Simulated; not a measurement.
# YPd2Si2, PBE: a self-consistent calculation at fixed positions

Program: an electronic-structure code (development build), plane waves with its own PAW datasets. The cell is strained, with displaced atoms. It was generated, and needn't be a real material.

## Input

Lengths are in Å, energies in eV and positions fractional. Keys for the starting density, mixing and convergence are left out.

```yaml
crystal:
  lattice:
    - [-0.002683, 4.271831, -0.021605]
    - [4.204231, -0.002683, 0.00461]
    - [2.095274, 2.160348, -5.009809]
  atoms:
    - { symbol: "Y", position: [0.000799, 0.003661, 0.98069] }
    - { symbol: Pd, position: [0.823749, 0.26547, 0.50618] }
    - { symbol: Pd, position: [0.224548, 0.664495, 0.506432] }
    - { symbol: Si, position: [0.424741, 0.337558, 0.25918] }
    - { symbol: Si, position: [0.54964, 0.705892, 0.752028] }
kpoints:
  mp_grid: { grid: [5, 5, 4], shift: [0.5, 0.0, 0.5] }
magnetization:
  spin_polarized: false
scf:
  occupations: { method: fermi_dirac }
  lower_state_search: "off"
hamiltonian:
  pseudopotentials: { kind: paw }
  xc: pbe
basis:
  ecutwfc: 420
```

## Result

- Free energy: -19069.0383 eV per cell, -3813.8077 eV per atom (its zero depends on the PAW datasets)
- Energy extrapolated to zero smearing: -19069.0031 eV per cell
- Valence electrons: 55
- k-points at the start of the run: 50
- Spin: not polarised

Electrons near each atom are the smooth valence density's integral over a sphere (radii in Å: Y 1.40, Pd 1.40, Si 1.40). The spheres may overlap, only waves up to 11 Å⁻¹ are summed, and the values aren't ionic charges.

| Atom | Electrons |
|---|---|
| Y 1 | 8.83 |
| Pd 2 | 17.67 |
| Pd 3 | 17.67 |
| Si 4 | 3.58 |
| Si 5 | 3.55 |

Long-wave Fourier components of the smooth valence density, as its integral over the cell times exp(-iG·r), in electrons:

| h k l | d, Å | Re | Im |
|---|---|---|---|
| 0 0 1 | 5.001 | -22.6 | 2.21 |
| 1 0 1 | 3.943 | -2.94 | 2.36 |
| 1 0 0 | 3.914 | 11.6 | -1.61 |
| 0 1 0 | 3.879 | -3.14 | -1.83 |
| 0 1 1 | 3.873 | 11.8 | 2.80 |
| 1 -1 0 | 2.998 | -15.1 | 8.98 |
| 1 1 1 | 2.994 | -11.6 | -0.27 |
| 1 0 2 | 2.641 | 11.8 | -0.38 |
| 1 0 -1 | 2.615 | -1.48 | 0.21 |
| 0 1 -1 | 2.615 | 11.7 | 0.89 |
| 0 1 2 | 2.610 | -1.57 | -0.07 |
| 1 -1 1 | 2.582 | 21.9 | -7.78 |
| 1 1 2 | 2.575 | 20.5 | 0.76 |
| 1 1 0 | 2.563 | 20.6 | 1.02 |

This state isn't known to be the ground state.
